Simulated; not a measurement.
# P2Cu2Th, PBEsol: a self-consistent calculation at fixed positions

Program: an electronic-structure code (development build), plane waves with its own PAW datasets. The cell is strained, with displaced atoms. It was generated, and needn't be a real material.

## Input

Lengths are in Å, energies in eV and positions fractional. Keys for the starting density, mixing and convergence are left out.

```yaml
crystal:
  lattice:
    - [2.13895, 3.460592, 0.020389]
    - [-1.913485, 3.330419, -0.052182]
    - [0.116549, -0.02948, 6.588633]
  atoms:
    - { symbol: P, position: [0.316822, 0.373046, 0.264966] }
    - { symbol: P, position: [0.622012, 0.664028, 0.724088] }
    - { symbol: Cu, position: [0.337252, 0.329878, 0.656064], spin: 1, spin_axis: [0.23243, 0.56081, -0.79465] }
    - { symbol: Cu, position: [0.675869, 0.659167, 0.353427], spin: 1, spin_axis: [0.9573, -0.01683, -0.28861] }
    - { symbol: Th, position: [0.93493, 0.023039, 0.007817] }
kpoints:
  mp_grid: { grid: [5, 5, 3], shift: [0.5, 0.0, 0.5] }
magnetization:
  noncollinear: true
  spin_orbit: false
scf:
  occupations: { method: fermi_dirac }
hamiltonian:
  pseudopotentials: { kind: paw }
  xc: pbesol
basis:
  ecutwfc: 420
```

## Result

- Free energy: -27717.2533 eV per cell, -5543.4507 eV per atom (its zero depends on the PAW datasets)
- Energy extrapolated to zero smearing: -27717.2460 eV per cell
- Valence electrons: 60
- k-points at the start of the run: 38
- Spin: spinor wavefunctions, with every site's spin moment under 0.01 μB

Electrons near each atom are the smooth valence density's integral over a sphere (radii in Å: P 1.39, Cu 1.40, Th 1.40). The spheres may overlap, only waves up to 11 Å⁻¹ are summed, and the values aren't ionic charges.

| Atom | Electrons |
|---|---|
| P 1 | 4.81 |
| P 2 | 4.88 |
| Cu 3 | 18.81 |
| Cu 4 | 18.75 |
| Th 5 | 8.63 |

Long-wave Fourier components of the smooth valence density, as its integral over the cell times exp(-iG·r), in electrons:

| h k l | d, Å | Re | Im |
|---|---|---|---|
| 0 0 1 | 6.585 | -12.5 | 0.14 |
| 1 0 0 | 3.578 | -13.2 | 2.19 |
| 1 1 0 | 3.390 | -12.1 | 1.28 |
| 0 1 0 | 3.377 | -13.6 | -0.91 |
| 0 0 2 | 3.293 | -9.52 | -0.17 |
| 1 0 1 | 3.179 | 30.6 | -1.30 |
| 1 0 -1 | 3.110 | -5.73 | 2.49 |
| 0 1 -1 | 3.049 | -4.78 | -1.63 |
| 1 1 -1 | 3.027 | 29.3 | 1.74 |
| 1 1 1 | 3.001 | -4.80 | 1.66 |
| 0 1 1 | 2.962 | 29.9 | -0.39 |
| 1 0 2 | 2.455 | -13.7 | 2.88 |
| 0 1 -2 | 2.401 | 28.2 | 2.15 |
| 1 0 -2 | 2.392 | 28.0 | 1.54 |

This state isn't known to be the ground state.
